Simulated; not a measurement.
# K2F4H2, a composed functional: a self-consistent calculation at fixed positions

Program: an electronic-structure code (development build), plane waves with its own PAW datasets. The cell is a crystal's, with a point defect. It was generated, and needn't be a real material.

## Input

Lengths are in Å, energies in eV and positions fractional. Keys for the starting density, mixing and convergence are left out.

```yaml
crystal:
  lattice:
    - [-2.831338, 2.868134, 3.482482]
    - [2.891125, -2.876522, 3.539244]
    - [2.867586, 2.91277, -3.489465]
  atoms:
    - { symbol: K, position: [0.238691, 0.271478, 0.012881] }
    - { symbol: K, position: [0.7477, 0.758836, 0.001529] }
    - { symbol: F, position: [0.497695, 0.9999, 0.525261] }
    - { symbol: H, position: [0.989786, 0.485124, 0.486428] }
    - { symbol: H, position: [0.65536, 0.158023, 0.784417] }
    - { symbol: F, position: [0.151627, 0.375366, 0.509287] }
    - { symbol: F, position: [0.384192, 0.858188, 0.226378] }
    - { symbol: F, position: [0.873446, 0.658546, 0.514441] }
kpoints:
  mp_grid: { grid: [4, 4, 5], shift: [0.5, 0.0, 0.0] }
magnetization:
  spin_polarized: false
scf:
  occupations: { method: fermi_dirac }
  lower_state_search: "off"
hamiltonian:
  pseudopotentials: { kind: paw }
  xc: { exchange: r2scan, correlation: pbe }
basis:
  ecutwfc: 500
```

## Result

- Free energy: -6351.5893 eV per cell, -793.9487 eV per atom (its zero depends on the PAW datasets)
- Energy extrapolated to zero smearing: -6351.5893 eV per cell
- Valence electrons: 48
- k-points at the start of the run: 40
- Spin: not polarised

Electrons near each atom are the smooth valence density's integral over a sphere (radii in Å: K 1.40, F 0.96, H 0.66). The spheres may overlap, only waves up to 11 Å⁻¹ are summed, and the values aren't ionic charges.

| Atom | Electrons |
|---|---|
| K 1 | 7.83 |
| K 2 | 7.83 |
| F 3 | 7.35 |
| H 4 | 0.90 |
| H 5 | 0.87 |
| F 6 | 6.82 |
| F 7 | 7.25 |
| F 8 | 6.79 |

Long-wave Fourier components of the smooth valence density, as its integral over the cell times exp(-iG·r), in electrons:

| h k l | d, Å | Re | Im |
|---|---|---|---|
| 0 1 0 | 4.490 | 1.34 | 4.95 |
| 0 1 -1 | 4.468 | -2.07 | 2.62 |
| 1 0 0 | 4.457 | -2.09 | -4.03 |
| 1 0 -1 | 4.415 | 2.14 | -3.31 |
| 0 0 1 | 4.105 | -5.10 | -3.90 |
| 1 -1 0 | 4.054 | 1.28 | 2.67 |
| 1 1 -1 | 3.510 | 13.2 | -0.92 |
| 1 -1 1 | 2.890 | 13.2 | 4.88 |
| 1 -1 -1 | 2.879 | 10.8 | -1.93 |
| 1 1 0 | 2.682 | -24.0 | -2.23 |
| 0 2 -1 | 2.672 | -18.0 | 0.03 |
| 1 1 -2 | 2.654 | -22.8 | 2.63 |
| 2 0 -1 | 2.636 | -17.5 | -0.84 |
| 0 1 1 | 2.441 | 5.73 | -2.36 |

This state isn't known to be the ground state.
